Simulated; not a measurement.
# Zr2Se2Ge2, PBE: a self-consistent calculation at fixed positions

Program: an electronic-structure code (development build), plane waves with its own PAW datasets. The cell is a known structure type with other elements put in, then strained and with its atoms displaced. It was generated, and needn't be a real material.

## Input

Lengths are in Å, energies in eV and positions fractional. Keys for the starting density, mixing and convergence are left out.

```yaml
crystal:
  lattice:
    - [3.805464, -0.02312, 0.000229]
    - [-0.02312, 3.77061, -0.057266]
    - [0.000506, -0.126645, 8.234894]
  atoms:
    - { symbol: Zr, position: [0.003637, 0.510664, 0.277257] }
    - { symbol: Zr, position: [0.502311, 0.004011, 0.720493] }
    - { symbol: Se, position: [0.996853, 0.507035, 0.616793] }
    - { symbol: Se, position: [0.495814, 0.999733, 0.372341] }
    - { symbol: Ge, position: [0.006943, 0.993028, 0.998981] }
    - { symbol: Ge, position: [0.508673, 0.505588, 0.994312] }
kpoints:
  mp_grid: { grid: [5, 5, 3], shift: [0.0, 0.0, 0.0] }
magnetization:
  spin_polarized: false
scf:
  occupations: { method: fermi_dirac }
  lower_state_search: "off"
hamiltonian:
  pseudopotentials: { kind: paw }
  xc: pbe
basis:
  ecutwfc: 420
```

## Result

- Free energy: -27901.8402 eV per cell, -4650.3067 eV per atom (its zero depends on the PAW datasets)
- Energy extrapolated to zero smearing: -27901.8014 eV per cell
- Valence electrons: 84
- k-points at the start of the run: 38
- Spin: not polarised

Electrons near each atom are the smooth valence density's integral over a sphere (radii in Å: Zr 1.40, Se 1.40, Ge 1.40). The spheres may overlap, only waves up to 11 Å⁻¹ are summed, and the values aren't ionic charges.

| Atom | Electrons |
|---|---|
| Zr 1 | 9.99 |
| Zr 2 | 9.96 |
| Se 3 | 15.20 |
| Se 4 | 15.20 |
| Ge 5 | 13.05 |
| Ge 6 | 13.06 |

Long-wave Fourier components of the smooth valence density, as its integral over the cell times exp(-iG·r), in electrons:

| h k l | d, Å | Re | Im |
|---|---|---|---|
| 0 0 1 | 8.232 | 0.91 | -0.21 |
| 0 0 2 | 4.116 | 8.51 | 0.80 |
| 1 0 0 | 3.805 | 0.01 | -0.03 |
| 0 1 0 | 3.769 | 0.02 | 1.74 |
| 0 1 -1 | 3.467 | 0.18 | 3.66 |
| 1 0 -1 | 3.454 | 0.20 | -2.52 |
| 1 0 1 | 3.454 | -1.11 | 2.85 |
| 0 1 1 | 3.388 | 0.72 | -3.04 |
| 0 1 -2 | 2.823 | -1.61 | -16.0 |
| 1 0 -2 | 2.794 | 0.86 | 17.7 |
| 1 0 2 | 2.794 | 1.92 | -17.4 |
| 0 0 3 | 2.744 | 37.0 | 2.66 |
| 0 1 2 | 2.738 | -1.09 | 16.8 |
| 1 -1 0 | 2.694 | -12.4 | -2.15 |

This state isn't known to be the ground state.
